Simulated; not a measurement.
# N4Mg2Sn2, a composed functional: a self-consistent calculation at fixed positions

Program: an electronic-structure code (development build), plane waves with its own PAW datasets. The cell is a known structure type with other elements put in, at an estimated volume. It was generated, and needn't be a real material.

## Input

Lengths are in Å, energies in eV and positions fractional. Keys for the starting density, mixing and convergence are left out.

```yaml
crystal:
  lattice:
    - [4.410277, 0.0, 0.0]
    - [-2.205138, 3.819415, 0.0]
    - [0.0, 0.0, 8.818632]
  atoms:
    - { symbol: "N", position: [0.3333, 0.6667, 0.5797] }
    - { symbol: "N", position: [0.6666, 0.3333, 0.0797] }
    - { symbol: "N", position: [0.3333, 0.6667, 0.9203] }
    - { symbol: "N", position: [0.6667, 0.3334, 0.4203] }
    - { symbol: Mg, position: [0.0, 0.0, 0.25] }
    - { symbol: Mg, position: [0.0, 0.0, 0.75] }
    - { symbol: Sn, position: [0.3333, 0.6667, 0.25] }
    - { symbol: Sn, position: [0.6666, 0.3333, 0.75] }
kpoints:
  mp_grid: { grid: [3, 3, 1], shift: [0, 0, 0] }
magnetization:
  spin_polarized: false
scf:
  occupations: { method: cold, width: 0.0425 }
hamiltonian:
  pseudopotentials: { kind: paw }
  xc: { preset: r2scan0, exx: 0.198 }
basis:
  ecutwfc: 500
```

## Result

The hybrid ran on the mesh above. Its free energy and density were then corrected to a 5×5×2 mesh, by adding the change that an r2SCAN run showed between the two meshes.

- Free energy: -17445.0283 eV per cell, -2180.6285 eV per atom (its zero depends on the PAW datasets)
- Valence electrons: 68
- k-points at the start of the run: 5
- Spin: not polarised

Electrons near each atom are the smooth valence density's integral over a sphere (radii in Å: N 1.02, Mg 1.40, Sn 1.40). The spheres may overlap, only waves up to 11 Å⁻¹ are summed, and the values aren't ionic charges.

| Atom | Electrons |
|---|---|
| N 1 | 4.23 |
| N 2 | 4.23 |
| N 3 | 4.23 |
| N 4 | 4.23 |
| Mg 5 | 8.95 |
| Mg 6 | 8.95 |
| Sn 7 | 12.11 |
| Sn 8 | 12.11 |

Long-wave Fourier components of the smooth valence density, as the integral over the cell of the density times exp(-iG·r), in electrons:

| h k l | d, Å | Re | Im |
|---|---|---|---|
| 0 0 2 | 4.409 | -28.0 | 0.00 |
| 0 1 0 | 3.819 | -2.15 | 0.00 |
| 1 0 0 | 3.819 | -2.15 | 0.00 |
| 1 -1 0 | 3.819 | -2.15 | -0.01 |
| 0 1 1 | 3.505 | 9.52 | 0.00 |
| 0 1 -1 | 3.505 | -9.52 | 0.00 |
| 1 0 1 | 3.505 | -9.52 | -0.01 |
| 1 0 -1 | 3.505 | 9.52 | 0.00 |
| 1 -1 1 | 3.505 | 9.52 | 0.00 |
| 1 -1 -1 | 3.505 | -9.52 | 0.00 |
| 0 1 2 | 2.887 | -9.38 | 0.00 |
| 0 1 -2 | 2.887 | -9.38 | 0.00 |
| 1 0 2 | 2.887 | -9.38 | 0.00 |
| 1 0 -2 | 2.887 | -9.37 | 0.00 |

This state isn't known to be the ground state.
